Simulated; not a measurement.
# LaFe2O4, r2SCAN +U: a self-consistent calculation at fixed positions

Program: an electronic-structure code (development build), plane waves with its own PAW datasets. The cell is a known structure type with other elements put in, then strained and with its atoms displaced. It was generated, and needn't be a real material.

## Input

Lengths are in Å, energies in eV and positions fractional. Keys for the starting density, mixing and convergence are left out.

```yaml
crystal:
  lattice:
    - [3.528637, 0.017431, 0.031282]
    - [-1.749222, 3.116674, 0.021064]
    - [-1.683673, 1.135524, 8.58005]
  atoms:
    - { symbol: La, position: [0.023173, 0.026466, 0.009867] }
    - { symbol: Fe, position: [0.216779, 0.840056, 0.631434] }
    - { symbol: Fe, position: [0.707922, 0.115468, 0.349621] }
    - { symbol: O, position: [0.249317, 0.709641, 0.891303] }
    - { symbol: O, position: [0.713819, 0.28389, 0.116327] }
    - { symbol: O, position: [0.075927, 0.870546, 0.364493] }
    - { symbol: O, position: [0.816286, 0.065159, 0.593659] }
kpoints:
  mp_grid: { grid: [6, 6, 2], shift: [0.5, 0.5, 0.5] }
magnetization:
  spin_polarized: true
scf:
  occupations: { method: fermi_dirac }
hamiltonian:
  pseudopotentials: { kind: paw }
  xc: r2scan
  hubbard:
    projectors: all-electron-ortho-atomic
    sites: [{ species: Fe, l: d, u_eff: 1.1 }]
total_charge: 1
basis:
  ecutwfc: 500
```

## Result

- Free energy: -17523.3802 eV per cell, -2503.3400 eV per atom (its zero depends on the PAW datasets)
- Energy extrapolated to zero smearing: -17523.3669 eV per cell
- Valence electrons: 66
- k-points at the start of the run: 36
- Spin: collinear
- Total spin moment of the cell: about 10.0 μB

Electrons near each atom are the smooth valence density's integral over a sphere (radii in Å: La 1.40, Fe 1.40, O 0.95). The spheres may overlap, only waves up to 11 Å⁻¹ are summed, and the values aren't ionic charges. The spin moments are the program's own, from other spheres that don't overlap.

| Atom | Electrons | Spin moment, μB |
|---|---|---|
| La 1 | 8.55 | 0.04 |
| Fe 2 | 15.16 | 3.80 |
| Fe 3 | 15.46 | 3.81 |
| O 4 | 5.70 | 0.27 |
| O 5 | 5.78 | 0.25 |
| O 6 | 5.69 | 0.39 |
| O 7 | 5.71 | 0.35 |

Long-wave Fourier components of the smooth valence density, as its integral over the cell times exp(-iG·r), in electrons:

| h k l | d, Å | Re | Im |
|---|---|---|---|
| 0 0 1 | 8.581 | -9.26 | -3.09 |
| 0 0 2 | 4.290 | 4.29 | -1.09 |
| 0 1 0 | 3.093 | 24.1 | 2.81 |
| 1 0 0 | 3.073 | 8.58 | 1.26 |
| 0 1 1 | 3.053 | -27.5 | -6.11 |
| 1 -1 -1 | 3.037 | 4.83 | -0.18 |
| 1 0 -1 | 2.982 | -19.4 | -4.26 |
| 1 -1 0 | 2.979 | -20.4 | -2.24 |
| 0 0 3 | 2.860 | 22.3 | 4.86 |
| 1 0 1 | 2.811 | 17.0 | 0.74 |
| 0 1 -1 | 2.785 | 2.81 | -0.51 |
| 1 -1 -2 | 2.760 | 13.2 | 1.40 |
| 0 1 2 | 2.700 | 3.88 | 0.84 |
| 1 -1 1 | 2.635 | 9.38 | 0.80 |

This state isn't known to be the ground state.
